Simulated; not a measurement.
# Pr2Co2AlC, PBEsol: a self-consistent calculation at fixed positions

Program: an electronic-structure code (development build), plane waves with its own PAW datasets. The cell matches entry 7713550 of the Crystallography Open Database, at 0.982 times its volume per atom.

## Input

Lengths are in Å, energies in eV and positions fractional. Keys for the starting density, mixing and convergence are left out.

```yaml
crystal:
  lattice:
    - [-2.052213, 3.039403, 4.395682]
    - [4.104426, 0.0, 0.0]
    - [2.052213, 3.039403, -4.395682]
  atoms:
    - { symbol: Pr, position: [0.19019, 0.69019, 0.80981] }
    - { symbol: Pr, position: [0.80981, 0.30981, 0.19019] }
    - { symbol: Co, position: [0.29263, 0.0, 0.29263] }
    - { symbol: Co, position: [0.70737, 0.0, 0.70737] }
    - { symbol: Al, position: [0.5, 0.5, 0.5] }
    - { symbol: C, position: [0.0, 0.0, 0.0] }
kpoints:
  mp_grid: { grid: [4, 5, 4], shift: [0.0, 0.5, 0.0] }
magnetization:
  spin_polarized: false
scf:
  occupations: { method: gaussian, width: 0.054 }
  lower_state_search: "off"
hamiltonian:
  pseudopotentials: { kind: paw }
  xc: pbesol
basis:
  ecutwfc: 420
```

## Result

- Free energy: -24640.8793 eV per cell, -4106.8132 eV per atom (its zero depends on the PAW datasets)
- Energy extrapolated to zero smearing: -24640.8493 eV per cell
- Valence electrons: 67
- k-points at the start of the run: 27
- Spin: not polarised

Electrons near each atom are the smooth valence density's integral over a sphere (radii in Å: Pr 1.40, Co 1.39, Al 1.40, C 1.06). The spheres may overlap, only waves up to 11 Å⁻¹ are summed, and the values aren't ionic charges.

| Atom | Electrons |
|---|---|
| Pr 1 | 10.43 |
| Pr 2 | 10.43 |
| Co 3 | 17.22 |
| Co 4 | 17.22 |
| Al 5 | 2.33 |
| C 6 | 3.95 |

Long-wave Fourier components of the smooth valence density, as its integral over the cell times exp(-iG·r), in electrons:

| h k l | d, Å | Re | Im |
|---|---|---|---|
| 0 0 1 | 5.000 | 0.37 | 0.00 |
| 1 0 0 | 5.000 | 0.37 | 0.00 |
| 1 0 -1 | 4.396 | 21.7 | 0.00 |
| 0 1 0 | 3.719 | 24.3 | 0.00 |
| 1 -1 -1 | 3.719 | 24.3 | 0.00 |
| 0 1 1 | 3.402 | -16.8 | 0.00 |
| 1 -1 0 | 3.402 | -16.8 | 0.00 |
| 1 0 1 | 3.039 | -7.50 | 0.00 |
| 0 1 -1 | 2.690 | 2.95 | 0.00 |
| 1 1 0 | 2.690 | 2.95 | 0.00 |
| 1 -1 -2 | 2.690 | 2.95 | 0.00 |
| 2 -1 -1 | 2.690 | 2.95 | 0.00 |
| 1 0 -2 | 2.640 | -12.6 | 0.00 |
| 2 0 -1 | 2.640 | -12.6 | 0.00 |

This state isn't known to be the ground state.
